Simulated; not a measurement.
# Zn6Ge3La2, a composed functional: a self-consistent calculation at fixed positions

Program: an electronic-structure code (development build), plane waves with its own PAW datasets. The cell is strained, with displaced atoms. It was generated, and needn't be a real material.

## Input

Lengths are in Å, energies in eV and positions fractional. Keys for the starting density, mixing and convergence are left out.

```yaml
crystal:
  lattice:
    - [7.850825, 0.071258, -0.077317]
    - [-3.863702, 6.640469, -0.013233]
    - [-0.041619, -0.032254, 4.153098]
  atoms:
    - { symbol: Zn, position: [0.17845, 0.992665, 0.992764] }
    - { symbol: Zn, position: [0.809964, 0.808703, 0.997947] }
    - { symbol: Zn, position: [0.989979, 0.179196, 0.006348] }
    - { symbol: Ge, position: [0.38001, 0.993386, 0.506973] }
    - { symbol: Ge, position: [0.620362, 0.617429, 0.506864] }
    - { symbol: Ge, position: [0.007533, 0.384331, 0.504426] }
    - { symbol: La, position: [0.332012, 0.673713, 0.990735] }
    - { symbol: La, position: [0.660697, 0.335748, 0.015062] }
    - { symbol: Zn, position: [0.712267, 0.001198, 0.511379] }
    - { symbol: Zn, position: [0.29201, 0.289717, 0.496882] }
    - { symbol: Zn, position: [0.002064, 0.711302, 0.494459] }
kpoints:
  mp_grid: { grid: [3, 3, 4], shift: [0.0, 0.5, 0.0] }
magnetization:
  spin_polarized: false
scf:
  occupations: { method: fermi_dirac }
  lower_state_search: "off"
hamiltonian:
  pseudopotentials: { kind: paw }
  xc: { exchange: rpbe, correlation: lyp }
basis:
  ecutwfc: 420
```

## Result

- Free energy: -45362.6163 eV per cell, -4123.8742 eV per atom (its zero depends on the PAW datasets)
- Energy extrapolated to zero smearing: -45362.5902 eV per cell
- Valence electrons: 136
- k-points at the start of the run: 19
- Spin: not polarised

Electrons near each atom are the smooth valence density's integral over a sphere (radii in Å: Zn 1.40, Ge 1.40, La 1.40). The spheres may overlap, only waves up to 11 Å⁻¹ are summed, and the values aren't ionic charges.

| Atom | Electrons |
|---|---|
| Zn 1 | 11.43 |
| Zn 2 | 11.44 |
| Zn 3 | 11.44 |
| Ge 4 | 13.16 |
| Ge 5 | 13.18 |
| Ge 6 | 13.15 |
| La 7 | 8.25 |
| La 8 | 8.24 |
| Zn 9 | 11.23 |
| Zn 10 | 11.22 |
| Zn 11 | 11.25 |

Long-wave Fourier components of the smooth valence density, as its integral over the cell times exp(-iG·r), in electrons:

| h k l | d, Å | Re | Im |
|---|---|---|---|
| 1 0 0 | 6.820 | 10.6 | 0.15 |
| 1 -1 0 | 6.713 | 10.3 | -0.24 |
| 0 1 0 | 6.675 | 10.6 | 1.67 |
| 0 0 1 | 4.152 | -21.6 | 1.42 |
| 2 -1 0 | 3.924 | -16.1 | 15.8 |
| 1 1 0 | 3.901 | -14.4 | -13.0 |
| 1 -2 0 | 3.841 | -17.5 | -11.9 |
| 1 0 -1 | 3.586 | 11.4 | 2.13 |
| 0 1 -1 | 3.550 | 13.2 | -0.69 |
| 1 -1 -1 | 3.546 | 12.4 | -0.25 |
| 1 -1 1 | 3.517 | 10.8 | -0.58 |
| 1 0 1 | 3.508 | 11.8 | 0.45 |
| 0 1 1 | 3.502 | 10.9 | 1.49 |
| 2 0 0 | 3.410 | -3.04 | -0.76 |

This state isn't known to be the ground state.
